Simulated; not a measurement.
# K2OsBr6, PBE: a self-consistent calculation at fixed positions

Program: an electronic-structure code (development build), plane waves with its own PAW datasets. The cell is strained, with displaced atoms. It was generated, and needn't be a real material.

## Input

Lengths are in Å, energies in eV and positions fractional. Keys for the starting density, mixing and convergence are left out.

```yaml
crystal:
  lattice:
    - [0.00187, 5.164461, 5.13548]
    - [5.143391, 0.020165, 5.117185]
    - [5.156106, 5.15888, 0.007451]
  atoms:
    - { symbol: K, position: [0.248235, 0.256911, 0.251574] }
    - { symbol: K, position: [0.746643, 0.752955, 0.756275] }
    - { symbol: Os, position: [0.025782, 0.002157, 0.970866] }
    - { symbol: Br, position: [0.798706, 0.22436, 0.236095] }
    - { symbol: Br, position: [0.238675, 0.776307, 0.246321] }
    - { symbol: Br, position: [0.24017, 0.770204, 0.750205] }
    - { symbol: Br, position: [0.724666, 0.245463, 0.759021] }
    - { symbol: Br, position: [0.236005, 0.27344, 0.737443] }
    - { symbol: Br, position: [0.774784, 0.734818, 0.288307] }
kpoints:
  mp_grid: { grid: [3, 3, 3], shift: [0.0, 0.0, 0.5] }
magnetization:
  spin_polarized: false
scf:
  occupations: { method: fermi_dirac }
  lower_state_search: "off"
hamiltonian:
  pseudopotentials: { kind: paw }
  xc: pbe
basis:
  ecutwfc: 420
```

## Result

- Free energy: -31166.4328 eV per cell, -3462.9370 eV per atom (its zero depends on the PAW datasets)
- Energy extrapolated to zero smearing: -31166.2868 eV per cell
- Valence electrons: 76
- k-points at the start of the run: 14
- Spin: not polarised

Electrons near each atom are the smooth valence density's integral over a sphere (radii in Å: K 1.40, Os 1.40, Br 1.40). The spheres may overlap, only waves up to 11 Å⁻¹ are summed, and the values aren't ionic charges.

| Atom | Electrons |
|---|---|
| K 1 | 7.79 |
| K 2 | 7.79 |
| Os 3 | 14.70 |
| Br 4 | 6.11 |
| Br 5 | 6.09 |
| Br 6 | 6.20 |
| Br 7 | 6.04 |
| Br 8 | 6.10 |
| Br 9 | 6.05 |

Long-wave Fourier components of the smooth valence density, as its integral over the cell times exp(-iG·r), in electrons:

| h k l | d, Å | Re | Im |
|---|---|---|---|
| 1 1 1 | 5.948 | 14.3 | -0.21 |
| 1 0 0 | 5.945 | 16.2 | -2.40 |
| 0 0 1 | 5.936 | 12.7 | 2.49 |
| 0 1 0 | 5.917 | 14.7 | -0.22 |
| 1 0 1 | 5.152 | 8.60 | -2.60 |
| 0 1 1 | 5.149 | 9.20 | 0.36 |
| 1 1 0 | 5.123 | 8.79 | -2.04 |
| 1 1 2 | 3.647 | 13.7 | -0.24 |
| 2 1 1 | 3.642 | 14.7 | -3.12 |
| 1 -1 0 | 3.637 | 14.8 | -1.49 |
| 1 0 -1 | 3.635 | 14.1 | -1.30 |
| 1 2 1 | 3.628 | 14.5 | 0.46 |
| 0 1 -1 | 3.623 | 14.6 | -2.40 |
| 2 1 2 | 3.111 | 11.8 | -0.22 |

This state isn't known to be the ground state.
